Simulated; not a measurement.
# Na4Ag2As2, PBE: a self-consistent calculation at fixed positions

Program: an electronic-structure code (development build), plane waves with its own PAW datasets. The cell is strained, with displaced atoms. It was generated, and needn't be a real material.

## Input

Lengths are in Å, energies in eV and positions fractional. Keys for the starting density, mixing and convergence are left out.

```yaml
crystal:
  lattice:
    - [4.438353, 3.747213, 0.050377]
    - [4.566788, -3.900603, -0.054117]
    - [0.002378, -0.079364, -5.818976]
  atoms:
    - { symbol: Na, position: [0.678577, 0.959673, 0.714516] }
    - { symbol: Na, position: [0.320119, 0.034016, 0.225941] }
    - { symbol: Na, position: [0.963181, 0.693153, 0.294394] }
    - { symbol: Na, position: [0.040171, 0.316867, 0.78215] }
    - { symbol: Ag, position: [0.4968, 0.501385, 0.001122] }
    - { symbol: Ag, position: [0.502184, 0.489142, 0.499321] }
    - { symbol: As, position: [0.204094, 0.780432, 0.738931] }
    - { symbol: As, position: [0.780044, 0.208639, 0.254096] }
kpoints:
  mp_grid: { grid: [3, 3, 3], shift: [0.5, 0.5, 0.0] }
magnetization:
  spin_polarized: false
scf:
  occupations: { method: fermi_dirac }
  lower_state_search: "off"
hamiltonian:
  pseudopotentials: { kind: paw }
  xc: pbe
basis:
  ecutwfc: 420
```

## Result

- Free energy: -30841.9187 eV per cell, -3855.2398 eV per atom (its zero depends on the PAW datasets)
- Energy extrapolated to zero smearing: -30841.9170 eV per cell
- Valence electrons: 104
- k-points at the start of the run: 14
- Spin: not polarised

Electrons near each atom are the smooth valence density's integral over a sphere (radii in Å: Na 1.40, Ag 1.40, As 1.40). The spheres may overlap, only waves up to 11 Å⁻¹ are summed, and the values aren't ionic charges.

| Atom | Electrons |
|---|---|
| Na 1 | 8.24 |
| Na 2 | 8.23 |
| Na 3 | 8.23 |
| Na 4 | 8.22 |
| Ag 5 | 18.05 |
| Ag 6 | 18.05 |
| As 7 | 13.96 |
| As 8 | 13.98 |

Long-wave Fourier components of the smooth valence density, as the integral over the cell of the density times exp(-iG·r), in electrons:

| h k l | d, Å | Re | Im |
|---|---|---|---|
| 0 1 0 | 5.926 | -18.3 | -0.29 |
| 0 0 1 | 5.817 | -2.46 | -0.17 |
| 1 0 0 | 5.731 | -18.7 | 0.01 |
| 1 1 0 | 4.501 | 37.6 | 3.28 |
| 0 1 1 | 4.196 | -14.3 | -4.57 |
| 1 0 -1 | 4.125 | -14.3 | -4.75 |
| 0 1 -1 | 4.108 | 12.8 | -1.99 |
| 1 0 1 | 4.042 | 12.9 | -1.91 |
| 1 -1 0 | 3.821 | 3.11 | -1.10 |
| 1 1 1 | 3.560 | -0.50 | -6.42 |
| 1 1 -1 | 3.559 | -0.46 | -4.52 |
| 1 -1 -1 | 3.235 | 17.7 | 2.48 |
| 1 -1 1 | 3.155 | -15.6 | 2.34 |
| 0 2 0 | 2.963 | 9.48 | 1.31 |

This state isn't known to be the ground state.
